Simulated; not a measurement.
# In4S7SeMn2, r2SCAN: a self-consistent calculation at fixed positions

Program: an electronic-structure code (development build), plane waves with its own PAW datasets. The cell is a crystal's, with a point defect. It was generated, and needn't be a real material.

## Input

Lengths are in Å, energies in eV and positions fractional. Keys for the starting density, mixing and convergence are left out.

```yaml
crystal:
  lattice:
    - [-0.07295, 5.562831, 5.478134]
    - [5.422356, -0.061695, 5.46688]
    - [5.441979, 5.571199, -0.081318]
  atoms:
    - { symbol: In, position: [0.618617, 0.630061, 0.600652] }
    - { symbol: In, position: [0.112816, 0.62844, 0.60134] }
    - { symbol: In, position: [0.625239, 0.593854, 0.140967] }
    - { symbol: In, position: [0.63155, 0.125179, 0.626804] }
    - { symbol: S, position: [0.385985, 0.367521, 0.365682] }
    - { symbol: Se, position: [0.402333, 0.871041, 0.882071] }
    - { symbol: S, position: [0.363712, 0.378387, 0.851233] }
    - { symbol: S, position: [0.859149, 0.398771, 0.882832] }
    - { symbol: S, position: [0.85569, 0.376373, 0.389141] }
    - { symbol: S, position: [0.868362, 0.868211, 0.884514] }
    - { symbol: S, position: [0.38366, 0.868684, 0.383912] }
    - { symbol: S, position: [0.878867, 0.858463, 0.389485] }
    - { symbol: Mn, position: [0.984737, 0.99435, 0.010427] }
    - { symbol: Mn, position: [0.254379, 0.251429, 0.248461] }
kpoints:
  mp_grid: { grid: [3, 3, 3], shift: [0.0, 0.5, 0.0] }
magnetization:
  spin_polarized: false
scf:
  occupations: { method: fermi_dirac }
  lower_state_search: "off"
hamiltonian:
  pseudopotentials: { kind: paw }
  xc: r2scan
basis:
  ecutwfc: 500
```

## Result

- Free energy: -42077.4857 eV per cell, -3005.5347 eV per atom (its zero depends on the PAW datasets)
- Energy extrapolated to zero smearing: -42077.3111 eV per cell
- Valence electrons: 140
- k-points at the start of the run: 14
- Spin: not polarised

Electrons near each atom are the smooth valence density's integral over a sphere (radii in Å: In 1.40, S 1.32, Se 1.40, Mn 1.40). The spheres may overlap, only waves up to 11 Å⁻¹ are summed, and the values aren't ionic charges.

| Atom | Electrons |
|---|---|
| In 1 | 11.31 |
| In 2 | 11.28 |
| In 3 | 11.36 |
| In 4 | 11.31 |
| S 5 | 5.35 |
| Se 6 | 15.04 |
| S 7 | 5.25 |
| S 8 | 5.29 |
| S 9 | 5.32 |
| S 10 | 5.28 |
| S 11 | 5.29 |
| S 12 | 5.33 |
| Mn 13 | 14.06 |
| Mn 14 | 14.09 |

Long-wave Fourier components of the smooth valence density, as its integral over the cell times exp(-iG·r), in electrons:

| h k l | d, Å | Re | Im |
|---|---|---|---|
| 0 0 1 | 6.423 | 1.44 | 5.22 |
| 1 0 0 | 6.410 | -11.5 | 0.31 |
| 0 1 0 | 6.391 | 2.07 | 9.55 |
| 1 1 1 | 6.297 | 2.65 | -11.2 |
| 1 0 1 | 5.597 | -1.77 | -8.36 |
| 1 1 0 | 5.512 | -0.84 | -6.83 |
| 0 1 1 | 5.468 | 1.70 | 9.12 |
| 0 1 -1 | 3.953 | 32.5 | -3.53 |
| 1 -1 0 | 3.931 | 14.8 | -0.34 |
| 1 0 -1 | 3.915 | 14.6 | 1.29 |
| 2 1 1 | 3.903 | 15.6 | 1.09 |
| 1 1 2 | 3.892 | 31.9 | -5.75 |
| 1 2 1 | 3.849 | 31.5 | 3.74 |
| 1 -1 1 | 3.379 | 12.3 | -27.8 |

This state isn't known to be the ground state.
